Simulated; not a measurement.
# Bi4Cl4Se4, r2SCAN with spin-orbit coupling: a self-consistent calculation at fixed positions

Program: an electronic-structure code (development build), plane waves with its own PAW datasets. The cell is a known structure type with other elements put in, at an estimated volume. It was generated, and needn't be a real material.

## Input

Lengths are in Å, energies in eV and positions fractional. Keys for the starting density, mixing and convergence are left out.

```yaml
crystal:
  lattice:
    - [7.801417, 0.0, 0.0]
    - [0.0, 9.999998, 0.0]
    - [0.0, 0.0, 4.052684]
  atoms:
    - { symbol: Bi, position: [0.14, 0.138, 0.25] }
    - { symbol: Bi, position: [0.86, 0.862, 0.75] }
    - { symbol: Bi, position: [0.64, 0.362, 0.25] }
    - { symbol: Bi, position: [0.36, 0.638, 0.75] }
    - { symbol: Cl, position: [0.5, 0.79, 0.25] }
    - { symbol: Cl, position: [0.5, 0.21, 0.75] }
    - { symbol: Cl, position: [0.0, 0.71, 0.25] }
    - { symbol: Cl, position: [0.0, 0.29, 0.75] }
    - { symbol: Se, position: [0.77, 0.04, 0.25] }
    - { symbol: Se, position: [0.23, 0.96, 0.75] }
    - { symbol: Se, position: [0.27, 0.46, 0.25] }
    - { symbol: Se, position: [0.73, 0.54, 0.75] }
kpoints:
  mp_grid: { grid: [3, 2, 5], shift: [0.0, 0.5, 0.5] }
magnetization:
  noncollinear: true
  spin_orbit: true
scf:
  occupations: { method: methfessel_paxton, width: 0.0582 }
hamiltonian:
  pseudopotentials: { kind: paw_fr }
  xc: r2scan
basis:
  ecutwfc: 500
```

## Result

- Free energy: -75747.8174 eV per cell, -6312.3181 eV per atom (its zero depends on the PAW datasets)
- Energy extrapolated to zero smearing: -75747.8174 eV per cell
- Valence electrons: 152
- k-points at the start of the run: 6
- Spin: spinor wavefunctions, with every site's spin moment under 0.01 μB

Electrons near each atom are the smooth valence density's integral over a sphere (radii in Å: Bi 1.40, Cl 1.28, Se 1.40). The spheres may overlap, only waves up to 11 Å⁻¹ are summed, and the values aren't ionic charges.

| Atom | Electrons |
|---|---|
| Bi 1 | 12.64 |
| Bi 2 | 12.64 |
| Bi 3 | 12.64 |
| Bi 4 | 12.64 |
| Cl 5 | 6.23 |
| Cl 6 | 6.23 |
| Cl 7 | 6.23 |
| Cl 8 | 6.23 |
| Se 9 | 14.95 |
| Se 10 | 14.95 |
| Se 11 | 14.95 |
| Se 12 | 14.95 |

Long-wave Fourier components of the smooth valence density, as its integral over the cell times exp(-iG·r), in electrons:

| h k l | d, Å | Re | Im |
|---|---|---|---|
| 1 1 0 | 6.151 | 21.6 | 0.00 |
| 1 -1 0 | 6.151 | 21.6 | 0.00 |
| 0 2 0 | 5.000 | 21.4 | 0.00 |
| 1 2 0 | 4.210 | -6.60 | 0.00 |
| 1 -2 0 | 4.210 | 6.60 | 0.00 |
| 2 0 0 | 3.901 | -37.2 | 0.00 |
| 0 1 1 | 3.756 | -23.7 | 0.00 |
| 0 1 -1 | 3.756 | 23.7 | 0.00 |
| 2 1 0 | 3.634 | -25.0 | 0.00 |
| 2 -1 0 | 3.634 | 25.0 | 0.00 |
| 1 1 1 | 3.384 | 27.5 | 0.00 |
| 1 1 -1 | 3.384 | -27.5 | 0.00 |
| 1 -1 1 | 3.384 | 27.5 | 0.00 |
| 1 -1 -1 | 3.384 | -27.5 | 0.00 |

This state isn't known to be the ground state.
